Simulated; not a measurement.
# CrS2, PBE: a self-consistent calculation at fixed positions

Program: an electronic-structure code (development build), plane waves with its own PAW datasets. The cell is a crystal's, with a point defect. It was generated, and needn't be a real material.

## Input

Lengths are in Å, energies in eV and positions fractional. Keys for the starting density, mixing and convergence are left out.

```yaml
crystal:
  lattice:
    - [1.738685, 3.007112, 0.058204]
    - [-1.840759, 3.066044, 0.106159]
    - [-0.059583, -1.839148, 6.805145]
  atoms:
    - { symbol: Cr, position: [0.998987, 0.003029, 0.002378] }
    - { symbol: S, position: [0.261989, 0.271953, 0.81388] }
    - { symbol: S, position: [0.714964, 0.739877, 0.209422] }
kpoints:
  mp_grid: { grid: [6, 6, 3], shift: [0.5, 0.0, 0.0] }
magnetization:
  spin_polarized: false
scf:
  occupations: { method: fermi_dirac }
  lower_state_search: "off"
hamiltonian:
  pseudopotentials: { kind: paw }
  xc: pbe
basis:
  ecutwfc: 420
```

## Result

- Free energy: -5182.4344 eV per cell, -1727.4781 eV per atom (its zero depends on the PAW datasets)
- Energy extrapolated to zero smearing: -5182.3501 eV per cell
- Valence electrons: 26
- k-points at the start of the run: 54
- Spin: not polarised

Electrons near each atom are the smooth valence density's integral over a sphere (radii in Å: Cr 1.40, S 1.32). The spheres may overlap, only waves up to 11 Å⁻¹ are summed, and the values aren't ionic charges.

| Atom | Electrons |
|---|---|
| Cr 1 | 13.28 |
| S 2 | 5.25 |
| S 3 | 5.17 |

Long-wave Fourier components of the smooth valence density, as the integral over the cell of the density times exp(-iG·r), in electrons:

| h k l | d, Å | Re | Im |
|---|---|---|---|
| 0 0 1 | 6.851 | 15.9 | -0.44 |
| 0 0 2 | 3.425 | 5.18 | 0.42 |
| 0 1 0 | 3.113 | 8.97 | -0.17 |
| 1 0 0 | 3.008 | 8.54 | -0.02 |
| 1 1 -1 | 2.977 | 8.83 | -0.03 |
| 1 1 0 | 2.951 | 4.32 | -0.30 |
| 0 1 -1 | 2.949 | 4.31 | -0.22 |
| 1 0 -1 | 2.910 | 4.34 | -0.53 |
| 0 1 1 | 2.731 | 12.6 | -0.73 |
| 1 0 1 | 2.621 | 11.9 | -0.09 |
| 1 1 -2 | 2.552 | 11.5 | 0.74 |
| 1 1 1 | 2.505 | 6.15 | -0.17 |
| 1 0 -2 | 2.438 | 6.32 | -0.09 |
| 0 1 -2 | 2.430 | 6.13 | -0.11 |

This state isn't known to be the ground state. Spin polarisation was switched off, and a magnetic state may lie much lower.
